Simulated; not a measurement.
# S2Ru2, PBE with spin-orbit coupling: a self-consistent calculation at fixed positions

Program: an electronic-structure code (development build), plane waves with its own PAW datasets. The cell is a known structure type with other elements put in, at an estimated volume. It was generated, and needn't be a real material.

## Input

Lengths are in Å, energies in eV and positions fractional. Keys for the starting density, mixing and convergence are left out.

```yaml
crystal:
  lattice:
    - [2.53277216, 2.53277216, 5.06554432]
    - [-2.53277216, 2.53277216, 0.0]
    - [2.53277216, 2.53277216, 0.0]
  atoms:
    - { symbol: S, position: [0.0, 0.5, 0.5] }
    - { symbol: S, position: [0.5, 0.0, 0.5] }
    - { symbol: Ru, position: [0.0, 0.0, 0.0], spin: 2, spin_axis: [0.28929, -0.08861, -0.95313] }
    - { symbol: Ru, position: [0.5, 0.5, 0.0], spin: 2, spin_axis: [0.28929, -0.08861, -0.95313] }
kpoints:
  mp_grid: { grid: [4, 5, 6], shift: [0.5, 0.5, 0.5] }
magnetization:
  noncollinear: true
  spin_orbit: true
scf:
  occupations: { method: fermi_dirac }
hamiltonian:
  pseudopotentials: { kind: paw_fr }
  xc: pbe
basis:
  ecutwfc: 420
```

## Result

- Free energy: -13563.2739 eV per cell, -3390.8185 eV per atom (its zero depends on the PAW datasets)
- Energy extrapolated to zero smearing: -13563.1744 eV per cell
- Valence electrons: 44
- k-points at the start of the run: 60
- Spin: spinor wavefunctions
- Total spin moment of the cell: about (0.1, 0.0, -1.7) μB

Electrons near each atom are the smooth valence density's integral over a sphere (radii in Å: S 1.32, Ru 1.40). The spheres may overlap, only waves up to 11 Å⁻¹ are summed, and the values aren't ionic charges. The spin moments are the program's own, under a smooth weight round each atom that overlaps its neighbours', so an atom can show some of a neighbour's spin and they needn't add up to the total.

| Atom | Electrons | Spin moment (x, y, z), μB |
|---|---|---|
| S 1 | 5.46 | 0.00, 0.00, -0.08 |
| S 2 | 5.46 | 0.00, 0.00, -0.08 |
| Ru 3 | 14.98 | 0.02, 0.01, -0.64 |
| Ru 4 | 14.98 | 0.02, 0.01, -0.64 |

Long-wave Fourier components of the smooth valence density, as its integral over the cell times exp(-iG·r), in electrons:

| h k l | d, Å | Re | Im |
|---|---|---|---|
| 0 0 1 | 2.925 | 13.9 | 0.00 |
| 1 1 0 | 2.925 | 13.9 | 0.00 |
| 1 -1 0 | 2.925 | 13.9 | 0.00 |
| 2 0 1 | 2.925 | 13.9 | 0.00 |
| 1 1 1 | 2.533 | 19.7 | 0.00 |
| 1 -1 1 | 2.533 | 19.7 | 0.00 |
| 2 0 0 | 2.533 | 19.7 | 0.00 |
| 0 2 0 | 1.791 | 10.4 | 0.00 |
| 1 1 -1 | 1.791 | 10.3 | 0.00 |
| 1 -1 -1 | 1.791 | 10.3 | 0.00 |
| 2 0 2 | 1.791 | 10.3 | 0.00 |
| 3 1 1 | 1.791 | 10.4 | 0.00 |
| 3 -1 1 | 1.791 | 10.4 | 0.00 |
| 0 2 1 | 1.527 | 6.54 | 0.00 |

This state isn't known to be the ground state.
